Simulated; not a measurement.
# TiO3Ba, a composed functional: a self-consistent calculation at fixed positions

Program: an electronic-structure code (development build), plane waves with its own PAW datasets. The cell matches entry 1525437 of the Crystallography Open Database, at 1.043 times its volume per atom.

## Input

Lengths are in Å, energies in eV and positions fractional. Keys for the starting density, mixing and convergence are left out.

```yaml
crystal:
  lattice:
    - [4.04764993, 0.0, 0.0]
    - [0.0, 4.04764993, 0.0]
    - [0.0, 0.0, 4.08162118]
  atoms:
    - { symbol: Ti, position: [0.5, 0.5, 0.51], spin: 1.0 }
    - { symbol: O, position: [0.5, 0.0, 0.479], spin: 0.0 }
    - { symbol: O, position: [0.0, 0.5, 0.479], spin: 0.0 }
    - { symbol: O, position: [0.5, 0.5, 0.978], spin: 0.0 }
    - { symbol: Ba, position: [0.0, 0.0, 0.0], spin: 0.0 }
kpoints:
  mp_grid: { grid: [3, 3, 3], shift: [0, 0, 0] }
magnetization:
  spin_polarized: true
scf:
  occupations: { method: fermi_dirac, width: 0.0162 }
hamiltonian:
  pseudopotentials: { kind: paw }
  xc:
    exchange: pbe
    correlation: pbe
    exx: [{ coeff: 0.251, omega: 0.791 }, { coeff: 0.139 }]
basis:
  ecutwfc: 420
```

## Result

The hybrid ran on the mesh above. Its free energy and density were then corrected to a 5×5×5 mesh, by adding the change that a PBE run showed between the two meshes.

- Free energy: -10162.7569 eV per cell, -2032.5514 eV per atom (its zero depends on the PAW datasets)
- Valence electrons: 40
- k-points at the start of the run: 6
- Spin: collinear, with every site's spin moment under 0.01 μB

Electrons near each atom are the smooth valence density's integral over a sphere (radii in Å: Ti 1.40, O 0.95, Ba 1.40). The spheres may overlap, only waves up to 11 Å⁻¹ are summed, and the values aren't ionic charges.

| Atom | Electrons |
|---|---|
| Ti 1 | 11.45 |
| O 2 | 5.72 |
| O 3 | 5.72 |
| O 4 | 5.72 |
| Ba 5 | 7.40 |

Long-wave Fourier components of the smooth valence density, as its integral over the cell times exp(-iG·r), in electrons:

| h k l | d, Å | Re | Im |
|---|---|---|---|
| 0 0 1 | 4.082 | -8.45 | -0.09 |
| 0 1 0 | 4.048 | -8.49 | 0.00 |
| 1 0 0 | 4.048 | -8.49 | 0.00 |
| 0 1 1 | 2.874 | 5.60 | -1.07 |
| 0 1 -1 | 2.874 | 5.60 | 1.07 |
| 1 0 1 | 2.874 | 5.60 | -1.07 |
| 1 0 -1 | 2.874 | 5.60 | 1.07 |
| 1 1 0 | 2.862 | 5.52 | 0.00 |
| 1 -1 0 | 2.862 | 5.52 | 0.00 |
| 1 1 1 | 2.343 | 7.20 | 1.87 |
| 1 1 -1 | 2.343 | 7.20 | -1.87 |
| 1 -1 1 | 2.343 | 7.20 | 1.87 |
| 1 -1 -1 | 2.343 | 7.20 | -1.87 |
| 0 0 2 | 2.041 | 14.9 | 1.91 |

This state isn't known to be the ground state.
